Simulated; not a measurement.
# ClSi2, PBE: a self-consistent calculation at fixed positions

Program: an electronic-structure code (development build), plane waves with its own PAW datasets. The cell is a known structure type with other elements put in, then strained and with its atoms displaced. It was generated, and needn't be a real material.

## Input

Lengths are in Å, energies in eV and positions fractional. Keys for the starting density, mixing and convergence are left out.

```yaml
crystal:
  lattice:
    - [-0.009438, 3.051627, 3.04894]
    - [3.046537, -0.002729, 3.042231]
    - [3.046288, 3.044668, -0.00248]
  atoms:
    - { symbol: Cl, position: [0.023989, 0.931555, 0.070251] }
    - { symbol: Si, position: [0.251622, 0.193241, 0.271865] }
    - { symbol: Si, position: [0.722909, 0.703619, 0.804558] }
kpoints:
  mp_grid: { grid: [5, 5, 5], shift: [0.5, 0.0, 0.0] }
magnetization:
  spin_polarized: false
scf:
  occupations: { method: fermi_dirac }
  lower_state_search: "off"
hamiltonian:
  pseudopotentials: { kind: paw }
  xc: pbe
basis:
  ecutwfc: 420
```

## Result

- Free energy: -2347.5539 eV per cell, -782.5180 eV per atom (its zero depends on the PAW datasets)
- Energy extrapolated to zero smearing: -2347.5311 eV per cell
- Valence electrons: 15
- k-points at the start of the run: 63
- Spin: not polarised

Electrons near each atom are the smooth valence density's integral over a sphere (radii in Å: Cl 1.28, Si 1.40). The spheres may overlap, only waves up to 11 Å⁻¹ are summed, and the values aren't ionic charges.

| Atom | Electrons |
|---|---|
| Cl 1 | 6.35 |
| Si 2 | 2.95 |
| Si 3 | 2.94 |

Long-wave Fourier components of the smooth valence density, as its integral over the cell times exp(-iG·r), in electrons:

| h k l | d, Å | Re | Im |
|---|---|---|---|
| 1 0 0 | 3.530 | 3.81 | -0.61 |
| 0 1 0 | 3.519 | 3.84 | 1.73 |
| 0 0 1 | 3.519 | 4.04 | -1.81 |
| 1 1 1 | 3.515 | 3.92 | -0.63 |
| 0 1 1 | 3.051 | 1.50 | -0.21 |
| 1 0 1 | 3.050 | 0.89 | -1.67 |
| 1 1 0 | 3.047 | 1.51 | 0.15 |
| 1 -1 0 | 2.160 | 1.79 | -1.09 |
| 1 0 -1 | 2.159 | 2.02 | 0.63 |
| 2 1 1 | 2.157 | 1.99 | -0.54 |
| 0 1 -1 | 2.154 | 1.38 | 1.55 |
| 1 1 2 | 2.154 | 1.74 | -1.09 |
| 1 2 1 | 2.153 | 2.01 | 0.60 |
| 1 -1 -1 | 1.843 | 0.94 | -0.16 |

This state isn't known to be the ground state.
